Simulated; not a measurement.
# Cl4Zn2, BLYP: a self-consistent calculation at fixed positions

Program: an electronic-structure code (development build), plane waves with its own PAW datasets. The cell is strained, with displaced atoms. It was generated, and needn't be a real material.

## Input

Lengths are in Å, energies in eV and positions fractional. Keys for the starting density, mixing and convergence are left out.

```yaml
crystal:
  lattice:
    - [0.013386, 5.322931, 0.026756]
    - [5.34141, 0.013386, 0.001359]
    - [2.676098, 2.642558, -5.104496]
  atoms:
    - { symbol: Cl, position: [0.367318, 0.387946, 0.738559] }
    - { symbol: Cl, position: [0.611754, 0.082977, 0.274223] }
    - { symbol: Cl, position: [0.873585, 0.892745, 0.748881] }
    - { symbol: Cl, position: [0.146363, 0.624759, 0.234607] }
    - { symbol: Zn, position: [0.994811, 0.984147, 0.008666] }
    - { symbol: Zn, position: [0.745759, 0.242474, 0.506442] }
kpoints:
  mp_grid: { grid: [4, 4, 4], shift: [0.5, 0.0, 0.0] }
magnetization:
  spin_polarized: false
scf:
  occupations: { method: fermi_dirac }
  lower_state_search: "off"
hamiltonian:
  pseudopotentials: { kind: paw }
  xc: blyp
basis:
  ecutwfc: 420
```

## Result

- Free energy: -11002.0930 eV per cell, -1833.6822 eV per atom (its zero depends on the PAW datasets)
- Energy extrapolated to zero smearing: -11002.0930 eV per cell
- Valence electrons: 52
- k-points at the start of the run: 32
- Spin: not polarised

Electrons near each atom are the smooth valence density's integral over a sphere (radii in Å: Cl 1.28, Zn 1.40). The spheres may overlap, only waves up to 11 Å⁻¹ are summed, and the values aren't ionic charges.

| Atom | Electrons |
|---|---|
| Cl 1 | 6.23 |
| Cl 2 | 6.25 |
| Cl 3 | 6.31 |
| Cl 4 | 6.24 |
| Zn 5 | 11.49 |
| Zn 6 | 11.43 |

Long-wave Fourier components of the smooth valence density, as its integral over the cell times exp(-iG·r), in electrons:

| h k l | d, Å | Re | Im |
|---|---|---|---|
| 0 0 1 | 5.118 | -0.74 | -0.06 |
| 1 0 0 | 4.742 | 9.03 | 9.37 |
| 0 1 0 | 4.736 | 11.4 | -8.03 |
| 0 1 1 | 4.735 | 10.4 | 10.7 |
| 1 0 1 | 4.703 | 10.3 | -9.92 |
| 1 1 1 | 3.780 | -0.05 | 1.39 |
| 1 -1 0 | 3.761 | 0.04 | 2.12 |
| 1 1 0 | 3.051 | 16.6 | 16.0 |
| 1 -1 -1 | 3.041 | 16.6 | -14.2 |
| 1 1 2 | 3.030 | 17.3 | -14.1 |
| 1 -1 1 | 3.021 | 16.9 | 12.4 |
| 1 0 -1 | 2.886 | 9.78 | -8.40 |
| 0 1 -1 | 2.876 | 6.02 | 10.4 |
| 0 1 2 | 2.875 | 7.93 | -7.20 |

This state isn't known to be the ground state.
